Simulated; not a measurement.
# Er2Mg4Cu2, PBE: a self-consistent calculation at fixed positions

Program: an electronic-structure code (development build), plane waves with its own PAW datasets. The cell is a known structure type with other elements put in, then strained and with its atoms displaced. It was generated, and needn't be a real material.

## Input

Lengths are in Å, energies in eV and positions fractional. Keys for the starting density, mixing and convergence are left out.

```yaml
crystal:
  lattice:
    - [3.672749, -0.002462, -0.040242]
    - [-0.002462, 3.75735, -0.050049]
    - [-0.102058, -0.126928, 9.577823]
  atoms:
    - { symbol: Er, position: [0.214838, 0.249256, 0.228965] }
    - { symbol: Er, position: [0.794057, 0.724731, 0.762605] }
    - { symbol: Mg, position: [0.71987, 0.269765, 0.006505] }
    - { symbol: Mg, position: [0.214188, 0.710894, 0.010153] }
    - { symbol: Mg, position: [0.736137, 0.745202, 0.34641] }
    - { symbol: Mg, position: [0.27415, 0.293506, 0.676228] }
    - { symbol: Cu, position: [0.710279, 0.24937, 0.506857] }
    - { symbol: Cu, position: [0.229957, 0.776561, 0.494467] }
kpoints:
  mp_grid: { grid: [5, 5, 2], shift: [0.0, 0.5, 0.5] }
magnetization:
  spin_polarized: false
scf:
  occupations: { method: fermi_dirac }
  lower_state_search: "off"
hamiltonian:
  pseudopotentials: { kind: paw }
  xc: pbe
basis:
  ecutwfc: 420
```

## Result

- Free energy: -45111.9513 eV per cell, -5638.9939 eV per atom (its zero depends on the PAW datasets)
- Energy extrapolated to zero smearing: -45111.4191 eV per cell
- Valence electrons: 122
- k-points at the start of the run: 25
- Spin: not polarised

Electrons near each atom are the smooth valence density's integral over a sphere (radii in Å: Er 1.40, Mg 1.40, Cu 1.40). The spheres may overlap, only waves up to 11 Å⁻¹ are summed, and the values aren't ionic charges.

| Atom | Electrons |
|---|---|
| Er 1 | 20.32 |
| Er 2 | 20.32 |
| Mg 3 | 9.36 |
| Mg 4 | 9.37 |
| Mg 5 | 9.57 |
| Mg 6 | 9.55 |
| Cu 7 | 18.83 |
| Cu 8 | 18.83 |

Long-wave Fourier components of the smooth valence density, as its integral over the cell times exp(-iG·r), in electrons:

| h k l | d, Å | Re | Im |
|---|---|---|---|
| 0 0 1 | 9.574 | -23.1 | -0.04 |
| 0 0 2 | 4.787 | 6.93 | -2.80 |
| 0 1 0 | 3.756 | -5.10 | -0.33 |
| 1 0 0 | 3.672 | 4.55 | -0.48 |
| 0 1 -1 | 3.529 | 12.8 | 2.29 |
| 0 1 1 | 3.466 | -21.7 | -6.06 |
| 1 0 -1 | 3.454 | 22.8 | -1.47 |
| 1 0 1 | 3.404 | -14.9 | -1.27 |
| 0 0 3 | 3.191 | -10.4 | -5.81 |
| 0 1 -2 | 2.994 | 23.5 | -0.35 |
| 1 0 -2 | 2.945 | 8.46 | 0.90 |
| 0 1 2 | 2.918 | -16.6 | 2.47 |
| 1 0 2 | 2.884 | -23.3 | 1.72 |
| 1 -1 0 | 2.628 | -1.04 | -10.7 |

This state isn't known to be the ground state.
